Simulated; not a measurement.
# PdRb2Br6, PBE: a self-consistent calculation at fixed positions

Program: an electronic-structure code (development build), plane waves with its own PAW datasets. The cell is a slab in vacuum. It was generated, and needn't be a real material.

## Input

Lengths are in Å, energies in eV and positions fractional. Keys for the starting density, mixing and convergence are left out.

```yaml
crystal:
  lattice:
    - [6.949493, 0.0, 0.0]
    - [3.216967, -5.970286, 0.0]
    - [0.0, 0.0, 20.29874705]
  atoms:
    - { symbol: Pd, position: [0.757021, 0.817492, 0.4952509] }
    - { symbol: Rb, position: [0.22326, 0.066505, 0.41874506] }
    - { symbol: Rb, position: [0.43927, 0.448964, 0.56931922] }
    - { symbol: Br, position: [0.924839, 0.508627, 0.5451838] }
    - { symbol: Br, position: [0.448115, 0.92624, 0.58125494] }
    - { symbol: Br, position: [0.678121, 0.124018, 0.43379561] }
    - { symbol: Br, position: [0.148595, 0.661537, 0.43065994] }
    - { symbol: Br, position: [0.964449, 0.952778, 0.55371117] }
    - { symbol: Br, position: [0.6421, 0.663013, 0.42147434] }
kpoints:
  mp_grid: { grid: [3, 3, 1], shift: [0.0, 0.0, 0.0] }
magnetization:
  spin_polarized: false
scf:
  occupations: { method: fermi_dirac, width: 0.036 }
  lower_state_search: "off"
hamiltonian:
  pseudopotentials: { kind: paw }
  xc: pbe
efield:
  axis: 3
  dipole_correction: true
basis:
  ecutwfc: 420
```

## Result

- Free energy: -30211.0766 eV per cell, -3356.7863 eV per atom (its zero depends on the PAW datasets)
- Energy extrapolated to zero smearing: -30211.0730 eV per cell
- Valence electrons: 78
- k-points at the start of the run: 5
- Spin: not polarised

Electrons near each atom are the smooth valence density's integral over a sphere (radii in Å: Pd 1.40, Rb 1.40, Br 1.40). The spheres may overlap, only waves up to 11 Å⁻¹ are summed, and the values aren't ionic charges.

| Atom | Electrons |
|---|---|
| Pd 1 | 18.08 |
| Rb 2 | 7.50 |
| Rb 3 | 7.46 |
| Br 4 | 6.48 |
| Br 5 | 6.03 |
| Br 6 | 6.29 |
| Br 7 | 6.02 |
| Br 8 | 6.18 |
| Br 9 | 6.36 |

Long-wave Fourier components of the smooth valence density, as its integral over the cell times exp(-iG·r), in electrons:

| h k l | d, Å | Re | Im |
|---|---|---|---|
| 0 0 1 | 20.299 | -71.1 | -2.49 |
| 0 0 2 | 10.149 | 52.9 | 3.86 |
| 0 0 3 | 6.766 | -29.7 | -3.56 |
| 1 0 0 | 6.118 | -2.13 | 13.3 |
| 0 1 0 | 5.970 | 9.20 | 19.5 |
| 1 1 0 | 5.893 | -12.7 | 6.69 |
| 1 0 1 | 5.858 | 1.31 | -15.2 |
| 1 0 -1 | 5.858 | 1.04 | -12.3 |
| 0 1 1 | 5.728 | -7.65 | -21.0 |
| 0 1 -1 | 5.728 | -9.22 | -16.3 |
| 1 1 1 | 5.659 | 11.1 | -6.11 |
| 1 1 -1 | 5.659 | 13.9 | -8.17 |
| 1 0 2 | 5.240 | 0.96 | 17.0 |
| 1 0 -2 | 5.240 | 1.52 | 12.8 |

This state isn't known to be the ground state.
